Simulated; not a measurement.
# Pr2O4, r2SCAN +U: a self-consistent calculation at fixed positions

Program: an electronic-structure code (development build), plane waves with its own PAW datasets. The cell is a known structure type with other elements put in, at an estimated volume. It was generated, and needn't be a real material.

## Input

Lengths are in Å, energies in eV and positions fractional. Keys for the starting density, mixing and convergence are left out.

```yaml
crystal:
  lattice:
    - [2.60513486, 2.60513486, 0.0]
    - [-2.60513486, 2.60513486, 0.0]
    - [0.0, 0.0, 5.21026971]
  atoms:
    - { symbol: Pr, position: [0.0, 0.0, 0.0], spin: 2.0 }
    - { symbol: Pr, position: [0.5, 0.5, 0.5], spin: 2.0 }
    - { symbol: O, position: [0.5, 0.0, 0.25] }
    - { symbol: O, position: [0.0, 0.5, 0.75] }
    - { symbol: O, position: [0.5, 0.0, 0.75] }
    - { symbol: O, position: [0.0, 0.5, 0.25] }
kpoints:
  mp_grid: { grid: [5, 5, 4], shift: [0.5, 0.5, 0.0] }
magnetization:
  spin_polarized: true
scf:
  occupations: { method: fermi_dirac, width: 0.0191 }
hamiltonian:
  pseudopotentials: { kind: paw }
  xc: r2scan
  hubbard:
    sites: [{ species: Pr, l: f, u_eff: 4.08 }]
    projectors: all-electron-ortho-atomic
basis:
  ecutwfc: 500
```

## Result

- Free energy: -16177.1924 eV per cell, -2696.1987 eV per atom (its zero depends on the PAW datasets)
- Energy extrapolated to zero smearing: -16177.1924 eV per cell
- Valence electrons: 50
- k-points at the start of the run: 51 (the crystal's symmetry wasn't imposed)
- Spin: collinear
- Total spin moment of the cell: about 2.0 μB

Electrons near each atom are the smooth valence density's integral over a sphere (radii in Å: Pr 1.40, O 0.95). The spheres may overlap, only waves up to 11 Å⁻¹ are summed, and the values aren't ionic charges. The spin moments are the program's own, from other spheres that don't overlap.

| Atom | Electrons | Spin moment, μB |
|---|---|---|
| Pr 1 | 10.66 | 1.09 |
| Pr 2 | 10.66 | 1.09 |
| O 3 | 5.83 | -0.08 |
| O 4 | 5.83 | -0.08 |
| O 5 | 5.83 | -0.08 |
| O 6 | 5.83 | -0.08 |

Long-wave Fourier components of the smooth valence density, as its integral over the cell times exp(-iG·r), in electrons:

| h k l | d, Å | Re | Im |
|---|---|---|---|
| 0 1 1 | 3.008 | 11.1 | 0.00 |
| 0 1 -1 | 3.008 | 11.1 | 0.00 |
| 1 0 1 | 3.008 | 11.1 | 0.00 |
| 1 0 -1 | 3.008 | 11.1 | 0.00 |
| 1 1 0 | 2.605 | -7.86 | 0.00 |
| 1 -1 0 | 2.605 | -7.87 | 0.00 |
| 0 0 2 | 2.605 | -7.86 | 0.00 |
| 0 2 0 | 1.842 | 14.1 | 0.00 |
| 2 0 0 | 1.842 | 14.1 | 0.00 |
| 1 1 2 | 1.842 | 14.1 | 0.00 |
| 1 1 -2 | 1.842 | 14.1 | 0.00 |
| 1 -1 2 | 1.842 | 14.1 | 0.00 |
| 1 -1 -2 | 1.842 | 14.1 | 0.00 |
| 0 2 1 | 1.737 | -0.03 | 0.00 |

This state isn't known to be the ground state. An open f shell has many self-consistent states, and a run often ends in a higher one.
